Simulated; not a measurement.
# Ba2Ge10, a composed functional: a self-consistent calculation at fixed positions

Program: an electronic-structure code (development build), plane waves with its own PAW datasets. The cell is a crystal's, with a point defect. It was generated, and needn't be a real material.

## Input

Lengths are in Å, energies in eV and positions fractional. Keys for the starting density, mixing and convergence are left out.

```yaml
crystal:
  lattice:
    - [-0.159543, 5.027357, -0.112151]
    - [8.403907, -0.273132, -0.00998]
    - [4.130389, 2.535003, -6.850048]
  atoms:
    - { symbol: Ba, position: [0.029185, 0.783288, 0.438316] }
    - { symbol: Ge, position: [0.96022, 0.223274, 0.554196] }
    - { symbol: Ge, position: [0.290544, 0.041342, 0.9228] }
    - { symbol: Ge, position: [0.70161, 0.958735, 0.086535] }
    - { symbol: Ge, position: [0.804602, 0.711615, 0.881572] }
    - { symbol: Ge, position: [0.809214, 0.411273, 0.882498] }
    - { symbol: Ge, position: [0.18752, 0.596749, 0.109203] }
    - { symbol: Ge, position: [0.197446, 0.296159, 0.112519] }
    - { symbol: Ge, position: [0.374773, 0.40739, 0.740558] }
    - { symbol: Ge, position: [0.368134, 0.846495, 0.743067] }
    - { symbol: Ba, position: [0.612071, 0.152865, 0.252056] }
    - { symbol: Ge, position: [0.629641, 0.595625, 0.256704] }
kpoints:
  mp_grid: { grid: [4, 3, 3], shift: [0.0, 0.5, 0.0] }
magnetization:
  spin_polarized: false
scf:
  occupations: { method: gaussian, width: 0.2555 }
  lower_state_search: "off"
hamiltonian:
  pseudopotentials: { kind: paw }
  xc: { exchange: rpw86, correlation: vwn5 }
basis:
  ecutwfc: 420
```

## Result

- Free energy: -55759.1924 eV per cell, -4646.5994 eV per atom (its zero depends on the PAW datasets)
- Energy extrapolated to zero smearing: -55759.0798 eV per cell
- Valence electrons: 160
- k-points at the start of the run: 19
- Spin: not polarised

Electrons near each atom are the smooth valence density's integral over a sphere (radii in Å: Ba 1.40, Ge 1.40). The spheres may overlap, only waves up to 11 Å⁻¹ are summed, and the values aren't ionic charges.

| Atom | Electrons |
|---|---|
| Ba 1 | 7.44 |
| Ge 2 | 12.50 |
| Ge 3 | 12.86 |
| Ge 4 | 13.07 |
| Ge 5 | 12.99 |
| Ge 6 | 13.08 |
| Ge 7 | 12.95 |
| Ge 8 | 13.20 |
| Ge 9 | 12.84 |
| Ge 10 | 12.93 |
| Ba 11 | 7.80 |
| Ge 12 | 12.87 |

Long-wave Fourier components of the smooth valence density, as its integral over the cell times exp(-iG·r), in electrons:

| h k l | d, Å | Re | Im |
|---|---|---|---|
| 0 1 1 | 7.151 | -2.13 | 6.59 |
| 0 1 0 | 7.122 | -9.07 | -0.09 |
| 0 0 1 | 6.784 | 39.8 | 6.51 |
| 1 0 1 | 4.776 | 2.12 | -3.55 |
| 1 0 0 | 4.636 | -1.72 | -2.76 |
| 1 -1 0 | 4.432 | 4.28 | 5.36 |
| 0 2 1 | 4.196 | -11.6 | -2.68 |
| 1 1 1 | 4.188 | -7.50 | 8.97 |
| 0 1 2 | 3.989 | 3.80 | -11.6 |
| 0 1 -1 | 3.974 | -2.73 | 3.09 |
| 1 -1 1 | 3.777 | 14.1 | -11.8 |
| 1 -1 -1 | 3.648 | -14.6 | -0.12 |
| 1 1 2 | 3.630 | 17.5 | 0.11 |
| 0 2 2 | 3.575 | -4.89 | -4.48 |

This state isn't known to be the ground state.
